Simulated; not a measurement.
# NY, PBE: a self-consistent calculation at fixed positions

Program: an electronic-structure code (development build), plane waves with its own PAW datasets. The cell is strained, with displaced atoms. It was generated, and needn't be a real material.

## Input

Lengths are in Å, energies in eV and positions fractional. Keys for the starting density, mixing and convergence are left out.

```yaml
crystal:
  lattice:
    - [-0.007778, 2.437826, 2.459676]
    - [2.423961, 0.001069, 2.450829]
    - [2.429185, 2.434203, -0.004155]
  atoms:
    - { symbol: "N", position: [0.989233, 0.0147, 0.012318] }
    - { symbol: "Y", position: [0.508911, 0.508053, 0.488031] }
kpoints:
  mp_grid: { grid: [6, 6, 6], shift: [0.0, 0.5, 0.0] }
magnetization:
  spin_polarized: false
scf:
  occupations: { method: fermi_dirac }
  lower_state_search: "off"
hamiltonian:
  pseudopotentials: { kind: paw }
  xc: pbe
basis:
  ecutwfc: 420
```

## Result

- Free energy: -4236.0691 eV per cell, -2118.0345 eV per atom (its zero depends on the PAW datasets)
- Energy extrapolated to zero smearing: -4236.0688 eV per cell
- Valence electrons: 16
- k-points at the start of the run: 108
- Spin: not polarised

Electrons near each atom are the smooth valence density's integral over a sphere (radii in Å: N 1.02, Y 1.40). The spheres may overlap, only waves up to 11 Å⁻¹ are summed, and the values aren't ionic charges.

| Atom | Electrons |
|---|---|
| N 1 | 4.84 |
| Y 2 | 9.06 |

Long-wave Fourier components of the smooth valence density, as its integral over the cell times exp(-iG·r), in electrons:

| h k l | d, Å | Re | Im |
|---|---|---|---|
| 1 0 0 | 2.826 | -1.59 | 0.51 |
| 0 0 1 | 2.821 | -1.58 | -0.64 |
| 1 1 1 | 2.814 | -1.60 | -0.19 |
| 0 1 0 | 2.813 | -1.59 | -0.06 |
| 1 1 0 | 2.457 | 6.96 | -0.50 |
| 1 0 1 | 2.436 | 6.89 | 0.05 |
| 0 1 1 | 2.430 | 6.82 | -0.40 |
| 1 0 -1 | 1.733 | 3.44 | -0.05 |
| 2 1 1 | 1.732 | 3.46 | -0.23 |
| 0 1 -1 | 1.728 | 3.44 | -0.27 |
| 1 2 1 | 1.723 | 3.39 | -0.45 |
| 1 -1 0 | 1.721 | 3.39 | 0.22 |
| 1 1 2 | 1.720 | 3.37 | -0.17 |
| 2 1 0 | 1.482 | -0.26 | 0.24 |

This state isn't known to be the ground state.
